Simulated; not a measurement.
# Sb8Eu2La2, PBE: a self-consistent calculation at fixed positions

Program: an electronic-structure code (development build), plane waves with its own PAW datasets. The cell is a known structure type with other elements put in, then strained and with its atoms displaced. It was generated, and needn't be a real material.

## Input

Lengths are in Å, energies in eV and positions fractional. Keys for the starting density, mixing and convergence are left out.

```yaml
crystal:
  lattice:
    - [-1.544973, -0.024295, 7.837979]
    - [6.926389, -0.003955, -0.011094]
    - [2.686769, 6.857095, 3.891392]
  atoms:
    - { symbol: Sb, position: [0.864352, 0.617832, 0.871374] }
    - { symbol: Sb, position: [0.248365, 0.991133, 0.880725] }
    - { symbol: Sb, position: [0.153958, 0.378434, 0.128531] }
    - { symbol: Sb, position: [0.731645, 0.992741, 0.141115] }
    - { symbol: Eu, position: [0.853944, 0.595614, 0.28882] }
    - { symbol: Eu, position: [0.132115, 0.376896, 0.743239] }
    - { symbol: La, position: [0.478013, 0.734156, 0.015456] }
    - { symbol: La, position: [0.492028, 0.25061, 0.017829] }
    - { symbol: Sb, position: [0.450156, 0.3329, 0.362317] }
    - { symbol: Sb, position: [0.208831, 0.806167, 0.340993] }
    - { symbol: Sb, position: [0.561687, 0.621247, 0.661149] }
    - { symbol: Sb, position: [0.792303, 0.220594, 0.648103] }
kpoints:
  mp_grid: { grid: [3, 3, 3], shift: [0.0, 0.5, 0.0] }
magnetization:
  spin_polarized: false
scf:
  occupations: { method: fermi_dirac }
  lower_state_search: "off"
hamiltonian:
  pseudopotentials: { kind: paw }
  xc: pbe
basis:
  ecutwfc: 420
```

## Result

- Free energy: -81898.5159 eV per cell, -6824.8763 eV per atom (its zero depends on the PAW datasets)
- Energy extrapolated to zero smearing: -81897.6554 eV per cell
- Valence electrons: 176
- k-points at the start of the run: 14
- Spin: not polarised

Electrons near each atom are the smooth valence density's integral over a sphere (radii in Å: Sb 1.40, Eu 1.40, La 1.40). The spheres may overlap, only waves up to 11 Å⁻¹ are summed, and the values aren't ionic charges.

| Atom | Electrons |
|---|---|
| Sb 1 | 13.07 |
| Sb 2 | 13.07 |
| Sb 3 | 13.19 |
| Sb 4 | 13.04 |
| Eu 5 | 14.80 |
| Eu 6 | 14.77 |
| La 7 | 8.49 |
| La 8 | 8.54 |
| Sb 9 | 13.08 |
| Sb 10 | 13.10 |
| Sb 11 | 13.10 |
| Sb 12 | 13.06 |

Long-wave Fourier components of the smooth valence density, as its integral over the cell times exp(-iG·r), in electrons:

| h k l | d, Å | Re | Im |
|---|---|---|---|
| 0 0 1 | 6.871 | 19.0 | -2.06 |
| 1 0 0 | 6.826 | -1.71 | -0.95 |
| 1 0 1 | 6.788 | -1.01 | -2.43 |
| 0 1 0 | 6.096 | -25.0 | -3.78 |
| 0 1 1 | 6.084 | 21.5 | -2.19 |
| 1 -1 0 | 5.714 | 0.10 | -5.83 |
| 1 1 1 | 4.699 | 3.56 | 2.56 |
| 1 -1 -1 | 4.399 | 11.5 | 2.28 |
| 1 -1 1 | 4.388 | -9.75 | 6.98 |
| 1 0 -1 | 3.966 | 5.44 | -8.62 |
| 1 0 2 | 3.943 | 3.20 | 2.62 |
| 2 0 1 | 3.918 | 3.48 | 1.78 |
| 1 1 0 | 3.889 | -15.9 | -3.14 |
| 1 1 2 | 3.869 | 21.4 | -1.42 |

This state isn't known to be the ground state.
